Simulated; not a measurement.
# Al4Eu2, r2SCAN: a self-consistent calculation at fixed positions

Program: an electronic-structure code (development build), plane waves with its own PAW datasets. The cell is strained, with displaced atoms. It was generated, and needn't be a real material.

## Input

Lengths are in Å, energies in eV and positions fractional. Keys for the starting density, mixing and convergence are left out.

```yaml
crystal:
  lattice:
    - [0.024196, 4.100078, 4.169906]
    - [4.22058, -0.033185, 4.227287]
    - [4.198154, 4.135033, -0.010759]
  atoms:
    - { symbol: Al, position: [0.635278, 0.631542, 0.60884] }
    - { symbol: Al, position: [0.135546, 0.610877, 0.612766] }
    - { symbol: Al, position: [0.612389, 0.586823, 0.148467] }
    - { symbol: Al, position: [0.638073, 0.133725, 0.5952] }
    - { symbol: Eu, position: [0.003962, 0.006898, 0.966022] }
    - { symbol: Eu, position: [0.285774, 0.249965, 0.234499] }
kpoints:
  mp_grid: { grid: [4, 4, 4], shift: [0.5, 0.0, 0.5] }
magnetization:
  spin_polarized: false
scf:
  occupations: { method: fermi_dirac }
  lower_state_search: standard
hamiltonian:
  pseudopotentials: { kind: paw }
  xc: r2scan
basis:
  ecutwfc: 500
```

## Result

- Free energy: -19709.4179 eV per cell, -3284.9030 eV per atom (its zero depends on the PAW datasets)
- Energy extrapolated to zero smearing: -19709.2637 eV per cell
- Valence electrons: 46
- k-points at the start of the run: 32
- Spin: not polarised

Electrons near each atom are the smooth valence density's integral over a sphere (radii in Å: Al 1.40, Eu 1.40). The spheres may overlap, only waves up to 11 Å⁻¹ are summed, and the values aren't ionic charges.

| Atom | Electrons |
|---|---|
| Al 1 | 1.90 |
| Al 2 | 1.90 |
| Al 3 | 1.94 |
| Al 4 | 1.93 |
| Eu 5 | 14.69 |
| Eu 6 | 14.71 |

Long-wave Fourier components of the smooth valence density, as its integral over the cell times exp(-iG·r), in electrons:

| h k l | d, Å | Re | Im |
|---|---|---|---|
| 0 1 0 | 4.868 | 10.5 | -11.9 |
| 0 0 1 | 4.834 | 11.2 | -8.59 |
| 1 1 1 | 4.816 | 12.8 | 12.2 |
| 1 0 0 | 4.780 | 7.84 | -10.8 |
| 1 1 0 | 4.203 | 0.74 | 1.98 |
| 0 1 1 | 4.197 | -0.14 | 0.91 |
| 1 0 1 | 4.134 | 0.15 | 3.84 |
| 1 2 1 | 2.987 | 18.8 | 0.08 |
| 0 1 -1 | 2.972 | 18.6 | -3.48 |
| 1 0 -1 | 2.954 | 18.1 | -5.48 |
| 1 1 2 | 2.946 | 18.1 | 3.14 |
| 1 -1 0 | 2.944 | 18.5 | -1.93 |
| 2 1 1 | 2.924 | 18.0 | -1.98 |
| 1 2 0 | 2.550 | 10.1 | 7.23 |

This state isn't known to be the ground state.
